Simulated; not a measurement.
# Co2Sn2La2, PBE: a self-consistent calculation at fixed positions

Program: an electronic-structure code (development build), plane waves with its own PAW datasets. The cell is a known structure type with other elements put in, at an estimated volume. It was generated, and needn't be a real material.

## Input

Lengths are in Å, energies in eV and positions fractional. Keys for the starting density, mixing and convergence are left out.

```yaml
crystal:
  lattice:
    - [4.312789, 0.0, 0.0]
    - [0.0, 4.312789, 0.0]
    - [0.0, 0.0, 7.126652]
  atoms:
    - { symbol: Co, position: [0.0, 0.0, 0.0] }
    - { symbol: Co, position: [0.5, 0.5, 0.0] }
    - { symbol: Sn, position: [0.0, 0.5, 0.83] }
    - { symbol: Sn, position: [0.5, 0.0, 0.17] }
    - { symbol: La, position: [0.0, 0.5, 0.33] }
    - { symbol: La, position: [0.5, 0.0, 0.67] }
kpoints:
  mp_grid: { grid: [4, 4, 3], shift: [0.5, 0.5, 0.5] }
magnetization:
  spin_polarized: false
scf:
  occupations: { method: gaussian, width: 0.0204 }
  lower_state_search: "off"
hamiltonian:
  pseudopotentials: { kind: paw }
  xc: pbe
basis:
  ecutwfc: 420
```

## Result

- Free energy: -34802.9437 eV per cell, -5800.4906 eV per atom (its zero depends on the PAW datasets)
- Energy extrapolated to zero smearing: -34802.9422 eV per cell
- Valence electrons: 84
- k-points at the start of the run: 6
- Spin: not polarised

Electrons near each atom are the smooth valence density's integral over a sphere (radii in Å: Co 1.39, Sn 1.40, La 1.40). The spheres may overlap, only waves up to 11 Å⁻¹ are summed, and the values aren't ionic charges.

| Atom | Electrons |
|---|---|
| Co 1 | 16.93 |
| Co 2 | 16.93 |
| Sn 3 | 12.67 |
| Sn 4 | 12.67 |
| La 5 | 8.28 |
| La 6 | 8.28 |

Long-wave Fourier components of the smooth valence density, as its integral over the cell times exp(-iG·r), in electrons:

| h k l | d, Å | Re | Im |
|---|---|---|---|
| 0 0 1 | 7.127 | 35.6 | 0.00 |
| 0 1 1 | 3.690 | 0.00 | -7.30 |
| 0 1 -1 | 3.690 | 0.00 | 7.30 |
| 1 0 1 | 3.690 | 0.00 | 7.30 |
| 1 0 -1 | 3.690 | 0.00 | -7.30 |
| 0 0 2 | 3.563 | 11.4 | 0.00 |
| 1 1 0 | 3.050 | 0.80 | 0.00 |
| 1 -1 0 | 3.050 | 0.80 | 0.00 |
| 1 1 1 | 2.804 | 20.4 | 0.00 |
| 1 1 -1 | 2.804 | 20.4 | 0.00 |
| 1 -1 1 | 2.804 | 20.4 | 0.00 |
| 1 -1 -1 | 2.804 | 20.4 | 0.00 |
| 0 1 2 | 2.747 | 0.00 | -18.3 |
| 0 1 -2 | 2.747 | 0.00 | 18.3 |

This state isn't known to be the ground state.
